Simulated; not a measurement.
# N2GeF6, LDA: a self-consistent calculation at fixed positions

Program: an electronic-structure code (development build), plane waves with its own PAW datasets. The cell is a known structure type with other elements put in, then strained and with its atoms displaced. It was generated, and needn't be a real material.

## Input

Lengths are in Å, energies in eV and positions fractional. Keys for the starting density, mixing and convergence are left out.

```yaml
crystal:
  lattice:
    - [2.969248, 5.158675, 0.007803]
    - [-2.982514, 5.166335, 0.001604]
    - [0.00514, 0.004503, 4.946347]
  atoms:
    - { symbol: "N", position: [0.336852, 0.326059, 0.346847] }
    - { symbol: "N", position: [0.697887, 0.643252, 0.713481] }
    - { symbol: Ge, position: [0.97297, 0.019921, 0.015052] }
    - { symbol: F, position: [0.130591, 0.70411, 0.810353] }
    - { symbol: F, position: [0.101018, 0.151773, 0.835827] }
    - { symbol: F, position: [0.700794, 0.156208, 0.793999] }
    - { symbol: F, position: [0.880764, 0.254994, 0.244131] }
    - { symbol: F, position: [0.26582, 0.877451, 0.189261] }
    - { symbol: F, position: [0.869437, 0.848627, 0.1791] }
kpoints:
  mp_grid: { grid: [4, 4, 4], shift: [0.5, 0.0, 0.0] }
magnetization:
  spin_polarized: false
scf:
  occupations: { method: fermi_dirac, width: 0.0866 }
  lower_state_search: "off"
hamiltonian:
  pseudopotentials: { kind: paw }
  xc: lda
basis:
  ecutwfc: 420
```

## Result

- Free energy: -9703.0707 eV per cell, -1078.1190 eV per atom (its zero depends on the PAW datasets)
- Energy extrapolated to zero smearing: -9702.7728 eV per cell
- Valence electrons: 66
- k-points at the start of the run: 32
- Spin: not polarised

Electrons near each atom are the smooth valence density's integral over a sphere (radii in Å: N 1.02, Ge 1.40, F 0.96). The spheres may overlap, only waves up to 11 Å⁻¹ are summed, and the values aren't ionic charges.

| Atom | Electrons |
|---|---|
| N 1 | 3.78 |
| N 2 | 3.78 |
| Ge 3 | 17.25 |
| F 4 | 6.54 |
| F 5 | 6.80 |
| F 6 | 6.64 |
| F 7 | 6.74 |
| F 8 | 6.66 |
| F 9 | 6.75 |

Long-wave Fourier components of the smooth valence density, as its integral over the cell times exp(-iG·r), in electrons:

| h k l | d, Å | Re | Im |
|---|---|---|---|
| 1 1 0 | 5.162 | 21.6 | 1.13 |
| 0 1 0 | 5.162 | 20.9 | -3.06 |
| 1 0 0 | 5.151 | 24.3 | 2.66 |
| 0 0 1 | 4.946 | 21.1 | -1.02 |
| 1 1 1 | 3.575 | 12.2 | -1.16 |
| 0 1 -1 | 3.573 | 15.8 | 5.49 |
| 1 0 1 | 3.572 | 15.1 | -1.29 |
| 0 1 1 | 3.570 | 17.2 | -2.54 |
| 1 1 -1 | 3.568 | 17.0 | 1.47 |
| 1 0 -1 | 3.563 | 17.5 | 2.52 |
| 1 2 0 | 2.983 | 7.14 | -4.43 |
| 2 1 0 | 2.976 | 8.12 | -0.58 |
| 1 -1 0 | 2.976 | 7.27 | 2.03 |
| 2 2 0 | 2.581 | -8.34 | -1.55 |

This state isn't known to be the ground state.
